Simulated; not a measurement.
# Th2TeN2, r2SCAN: a self-consistent calculation at fixed positions

Program: an electronic-structure code (development build), plane waves with its own PAW datasets. The cell is strained, with displaced atoms. It was generated, and needn't be a real material.

## Input

Lengths are in Å, energies in eV and positions fractional. Keys for the starting density, mixing and convergence are left out.

```yaml
crystal:
  lattice:
    - [-0.014618, 4.083096, 0.035117]
    - [4.1562, -0.014618, -0.080219]
    - [2.198294, 1.978423, -6.528918]
  atoms:
    - { symbol: Th, position: [0.318831, 0.334127, 0.326985] }
    - { symbol: Th, position: [0.711131, 0.690477, 0.642175] }
    - { symbol: Te, position: [0.994353, 0.030412, 0.988053] }
    - { symbol: "N", position: [0.285652, 0.764826, 0.511644] }
    - { symbol: "N", position: [0.757314, 0.252858, 0.500771] }
kpoints:
  mp_grid: { grid: [5, 5, 3], shift: [0.5, 0.0, 0.5] }
magnetization:
  spin_polarized: false
scf:
  occupations: { method: fermi_dirac }
  lower_state_search: "off"
hamiltonian:
  pseudopotentials: { kind: paw }
  xc: r2scan
basis:
  ecutwfc: 500
```

## Result

- Free energy: -34263.0586 eV per cell, -6852.6117 eV per atom (its zero depends on the PAW datasets)
- Energy extrapolated to zero smearing: -34263.0586 eV per cell
- Valence electrons: 50
- k-points at the start of the run: 38
- Spin: not polarised

Electrons near each atom are the smooth valence density's integral over a sphere (radii in Å: Th 1.40, Te 1.40, N 1.02). The spheres may overlap, only waves up to 11 Å⁻¹ are summed, and the values aren't ionic charges.

| Atom | Electrons |
|---|---|
| Th 1 | 8.67 |
| Th 2 | 8.90 |
| Te 3 | 14.19 |
| N 4 | 5.14 |
| N 5 | 5.13 |

Long-wave Fourier components of the smooth valence density, as its integral over the cell times exp(-iG·r), in electrons:

| h k l | d, Å | Re | Im |
|---|---|---|---|
| 0 0 1 | 6.502 | -5.37 | 0.51 |
| 0 1 1 | 4.002 | 4.80 | -1.49 |
| 1 0 0 | 3.914 | 6.95 | 0.94 |
| 0 1 0 | 3.913 | 6.57 | -1.77 |
| 1 0 1 | 3.876 | 5.37 | 1.03 |
| 0 0 2 | 3.251 | 14.1 | 0.19 |
| 0 1 2 | 3.059 | 18.5 | 0.42 |
| 1 0 -1 | 2.997 | 17.2 | -1.83 |
| 1 0 2 | 2.947 | 15.5 | 2.66 |
| 0 1 -1 | 2.943 | 16.2 | -3.70 |
| 1 -1 0 | 2.921 | 9.19 | 2.48 |
| 1 1 1 | 2.902 | 9.40 | 0.32 |
| 1 -1 -1 | 2.705 | 11.0 | 1.42 |
| 1 1 2 | 2.665 | 12.2 | -1.76 |

This state isn't known to be the ground state.
